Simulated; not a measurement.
# S2LuTe, BLYP: a self-consistent calculation at fixed positions

Program: an electronic-structure code (development build), plane waves with its own PAW datasets. The cell is a known structure type with other elements put in, at an estimated volume. It was generated, and needn't be a real material.

## Input

Lengths are in Å, energies in eV and positions fractional. Keys for the starting density, mixing and convergence are left out.

```yaml
crystal:
  lattice:
    - [3.935101, 0.0, 0.0]
    - [-1.96755, 3.407902, 0.0]
    - [0.0, -2.271931, 7.500963]
  atoms:
    - { symbol: S, position: [0.23179, 0.46358, 0.69537] }
    - { symbol: S, position: [0.76821, 0.53642, 0.30463] }
    - { symbol: Lu, position: [0.5, 0.0, 0.5] }
    - { symbol: Te, position: [0.0, 0.0, 0.0] }
kpoints:
  mp_grid: { grid: [5, 6, 3], shift: [0.5, 0.5, 0.5] }
magnetization:
  spin_polarized: false
scf:
  occupations: { method: fermi_dirac }
  lower_state_search: "off"
hamiltonian:
  pseudopotentials: { kind: paw }
  xc: blyp
basis:
  ecutwfc: 420
```

## Result

- Free energy: -23569.5155 eV per cell, -5892.3789 eV per atom (its zero depends on the PAW datasets)
- Energy extrapolated to zero smearing: -23569.4313 eV per cell
- Valence electrons: 53
- k-points at the start of the run: 45
- Spin: not polarised

Electrons near each atom are the smooth valence density's integral over a sphere (radii in Å: S 1.32, Lu 1.40, Te 1.40). The spheres may overlap, only waves up to 11 Å⁻¹ are summed, and the values aren't ionic charges.

| Atom | Electrons |
|---|---|
| S 1 | 5.35 |
| S 2 | 5.35 |
| Lu 3 | 22.87 |
| Te 4 | 13.81 |

Long-wave Fourier components of the smooth valence density, as its integral over the cell times exp(-iG·r), in electrons:

| h k l | d, Å | Re | Im |
|---|---|---|---|
| 0 0 1 | 7.501 | -12.2 | 0.00 |
| 0 0 2 | 3.751 | 24.8 | 0.00 |
| 0 1 -1 | 3.369 | -7.29 | 0.00 |
| 1 0 0 | 3.369 | -7.30 | 0.00 |
| 1 -1 0 | 3.369 | -7.29 | 0.00 |
| 0 1 0 | 3.262 | 21.9 | 0.00 |
| 1 -1 1 | 3.262 | 21.9 | 0.00 |
| 1 0 -1 | 3.262 | 21.9 | 0.00 |
| 0 1 -2 | 2.915 | 30.5 | 0.00 |
| 1 0 1 | 2.915 | 30.5 | 0.00 |
| 1 -1 -1 | 2.915 | 30.5 | 0.00 |
| 0 1 1 | 2.717 | -5.17 | 0.00 |
| 1 0 -2 | 2.717 | -5.17 | 0.00 |
| 1 -1 2 | 2.717 | -5.17 | 0.00 |

This state isn't known to be the ground state.
